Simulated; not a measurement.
# IAs4O6Cs, r2SCAN: a self-consistent calculation at fixed positions

Program: an electronic-structure code (development build), plane waves with its own PAW datasets. The cell is a known structure type with other elements put in, at an estimated volume. It was generated, and needn't be a real material.

## Input

Lengths are in Å, energies in eV and positions fractional. Keys for the starting density, mixing and convergence are left out.

```yaml
crystal:
  lattice:
    - [2.708167, 4.690683, 0.0]
    - [-2.708167, 4.690683, 0.0]
    - [0.0, 0.0, 9.40397]
  atoms:
    - { symbol: I, position: [0.0, 0.0, 0.0] }
    - { symbol: As, position: [0.3333, 0.3334, 0.21503] }
    - { symbol: As, position: [0.6666, 0.6667, 0.21503] }
    - { symbol: As, position: [0.3333, 0.3334, 0.78497] }
    - { symbol: As, position: [0.6667, 0.6667, 0.78497] }
    - { symbol: O, position: [0.5, 0.5, 0.3209] }
    - { symbol: O, position: [0.5, 0.0, 0.3209] }
    - { symbol: O, position: [0.0, 0.5, 0.3209] }
    - { symbol: O, position: [0.0, 0.5, 0.6791] }
    - { symbol: O, position: [0.5, 0.0, 0.6791] }
    - { symbol: O, position: [0.5, 0.5, 0.6791] }
    - { symbol: Cs, position: [0.0, 0.0, 0.5] }
kpoints:
  mp_grid: { grid: [4, 4, 2], shift: [0.0, 0.0, 0.5] }
magnetization:
  spin_polarized: false
scf:
  occupations: { method: fermi_dirac, width: 0.0239 }
  lower_state_search: "off"
hamiltonian:
  pseudopotentials: { kind: paw }
  xc: r2scan
basis:
  ecutwfc: 500
```

## Result

- Free energy: -36084.4759 eV per cell, -3007.0397 eV per atom (its zero depends on the PAW datasets)
- Energy extrapolated to zero smearing: -36084.4759 eV per cell
- Valence electrons: 122
- k-points at the start of the run: 10
- Spin: not polarised

Electrons near each atom are the smooth valence density's integral over a sphere (radii in Å: I 1.40, As 1.40, O 0.95, Cs 1.40). The spheres may overlap, only waves up to 11 Å⁻¹ are summed, and the values aren't ionic charges.

| Atom | Electrons |
|---|---|
| I 1 | 15.10 |
| As 2 | 14.68 |
| As 3 | 14.68 |
| As 4 | 14.68 |
| As 5 | 14.68 |
| O 6 | 5.74 |
| O 7 | 5.74 |
| O 8 | 5.74 |
| O 9 | 5.74 |
| O 10 | 5.74 |
| O 11 | 5.74 |
| Cs 12 | 6.70 |

Long-wave Fourier components of the smooth valence density, as its integral over the cell times exp(-iG·r), in electrons:

| h k l | d, Å | Re | Im |
|---|---|---|---|
| 0 0 1 | 9.404 | 5.33 | 0.00 |
| 0 0 2 | 4.702 | -44.9 | 0.00 |
| 1 0 0 | 4.691 | -16.1 | 0.00 |
| 1 1 0 | 4.691 | -16.1 | 0.00 |
| 0 1 0 | 4.691 | -16.1 | 0.01 |
| 1 0 1 | 4.197 | 7.07 | 0.01 |
| 1 0 -1 | 4.197 | 7.07 | -0.01 |
| 1 1 1 | 4.197 | 7.07 | -0.01 |
| 1 1 -1 | 4.197 | 7.07 | 0.01 |
| 0 1 1 | 4.197 | 7.07 | 0.00 |
| 0 1 -1 | 4.197 | 7.07 | 0.00 |
| 1 0 2 | 3.321 | 39.3 | 0.01 |
| 1 0 -2 | 3.321 | 39.3 | 0.00 |
| 1 1 2 | 3.321 | 39.3 | -0.01 |

This state isn't known to be the ground state.
